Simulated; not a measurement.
# Pb3Sr, r2SCAN: a self-consistent calculation at fixed positions

Program: an electronic-structure code (development build), plane waves with its own PAW datasets. The cell is a crystal's, with a point defect. It was generated, and needn't be a real material.

## Input

Lengths are in Å, energies in eV and positions fractional. Keys for the starting density, mixing and convergence are left out.

```yaml
crystal:
  lattice:
    - [4.891663, 0.036874, 0.016768]
    - [0.036874, 4.901995, -0.013898]
    - [0.017005, -0.014095, 4.972739]
  atoms:
    - { symbol: Pb, position: [0.550495, 0.451881, 0.000261] }
    - { symbol: Pb, position: [0.039683, 0.501981, 0.503852] }
    - { symbol: Sr, position: [0.437937, 0.984888, 0.548382] }
    - { symbol: Pb, position: [0.93897, 0.947937, 0.994578] }
kpoints:
  mp_grid: { grid: [4, 4, 4], shift: [0.5, 0.5, 0.5] }
magnetization:
  spin_polarized: false
scf:
  occupations: { method: gaussian, width: 0.0192 }
  lower_state_search: "off"
hamiltonian:
  pseudopotentials: { kind: paw }
  xc: r2scan
basis:
  ecutwfc: 500
```

## Result

- Free energy: -39318.9596 eV per cell, -9829.7399 eV per atom (its zero depends on the PAW datasets)
- Energy extrapolated to zero smearing: -39318.9596 eV per cell
- Valence electrons: 52
- k-points at the start of the run: 32
- Spin: not polarised

Electrons near each atom are the smooth valence density's integral over a sphere (radii in Å: Pb 1.40, Sr 1.40). The spheres may overlap, only waves up to 11 Å⁻¹ are summed, and the values aren't ionic charges.

| Atom | Electrons |
|---|---|
| Pb 1 | 12.08 |
| Pb 2 | 12.07 |
| Sr 3 | 8.11 |
| Pb 4 | 12.10 |

Long-wave Fourier components of the smooth valence density, as the integral over the cell of the density times exp(-iG·r), in electrons:

| h k l | d, Å | Re | Im |
|---|---|---|---|
| 0 0 1 | 4.973 | 4.07 | 2.75 |
| 0 1 0 | 4.902 | -3.83 | 1.05 |
| 1 0 0 | 4.891 | 3.69 | 2.03 |
| 0 1 -1 | 3.501 | 3.75 | -2.09 |
| 1 0 1 | 3.499 | -3.30 | 9.02 |
| 1 1 0 | 3.489 | 2.15 | 5.24 |
| 0 1 1 | 3.481 | 3.23 | 1.32 |
| 1 0 -1 | 3.475 | -4.41 | 11.0 |
| 1 -1 0 | 3.436 | 2.16 | -4.03 |
| 1 1 1 | 2.857 | 23.3 | 3.47 |
| 1 1 -1 | 2.855 | 22.5 | 5.74 |
| 1 -1 1 | 2.839 | 23.8 | -5.31 |
| 1 -1 -1 | 2.815 | 23.0 | -2.96 |
| 0 0 2 | 2.486 | 20.8 | -1.93 |

This state isn't known to be the ground state.
